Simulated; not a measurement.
# RbF, a composed functional: a self-consistent calculation at fixed positions

Program: an electronic-structure code (development build), plane waves with its own PAW datasets. The cell is a known structure type with other elements put in, at an estimated volume. It was generated, and needn't be a real material.

## Input

Lengths are in Å, energies in eV and positions fractional. Keys for the starting density, mixing and convergence are left out.

```yaml
crystal:
  lattice:
    - [0.0, 3.013567, 3.013567]
    - [3.013567, 0.0, 3.013567]
    - [3.013567, 3.013567, 0.0]
  atoms:
    - { symbol: Rb, position: [0.0, 0.0, 0.0] }
    - { symbol: F, position: [0.5, 0.5, 0.5] }
kpoints:
  mp_grid: { grid: [3, 3, 3], shift: [0, 0, 0] }
magnetization:
  spin_polarized: false
scf:
  occupations: { method: fermi_dirac, width: 0.0527 }
hamiltonian:
  pseudopotentials: { kind: paw }
  xc:
    exchange: pbe
    correlation: pbe
    exx: [{ coeff: 0.338, omega: 0.464 }, { coeff: 0.075 }]
basis:
  ecutwfc: 420
```

## Result

The hybrid ran on the mesh above. Its free energy and density were then corrected to a 5×5×5 mesh, by adding the change that a PBE run showed between the two meshes.

- Free energy: -4080.9915 eV per cell, -2040.4958 eV per atom (its zero depends on the PAW datasets)
- Valence electrons: 16
- k-points at the start of the run: 4
- Spin: not polarised

Electrons near each atom are the smooth valence density's integral over a sphere (radii in Å: Rb 1.40, F 0.96). The spheres may overlap, only waves up to 11 Å⁻¹ are summed, and the values aren't ionic charges.

| Atom | Electrons |
|---|---|
| Rb 1 | 7.45 |
| F 2 | 6.71 |

Long-wave Fourier components of the smooth valence density, as its integral over the cell times exp(-iG·r), in electrons:

| h k l | d, Å | Re | Im |
|---|---|---|---|
| 0 1 0 | 3.480 | -1.11 | 0.00 |
| 1 0 0 | 3.480 | -1.11 | 0.00 |
| 0 0 1 | 3.480 | -1.11 | 0.00 |
| 1 1 1 | 3.480 | -1.11 | 0.00 |
| 0 1 1 | 3.014 | 9.90 | 0.00 |
| 1 0 1 | 3.014 | 9.90 | 0.00 |
| 1 1 0 | 3.014 | 9.90 | 0.00 |
| 0 1 -1 | 2.131 | 6.46 | 0.00 |
| 1 0 -1 | 2.131 | 6.46 | 0.00 |
| 1 1 2 | 2.131 | 6.46 | 0.00 |
| 1 2 1 | 2.131 | 6.46 | 0.00 |
| 1 -1 0 | 2.131 | 6.46 | 0.00 |
| 2 1 1 | 2.131 | 6.46 | 0.00 |
| 0 2 1 | 1.817 | -2.20 | 0.00 |

This state isn't known to be the ground state.
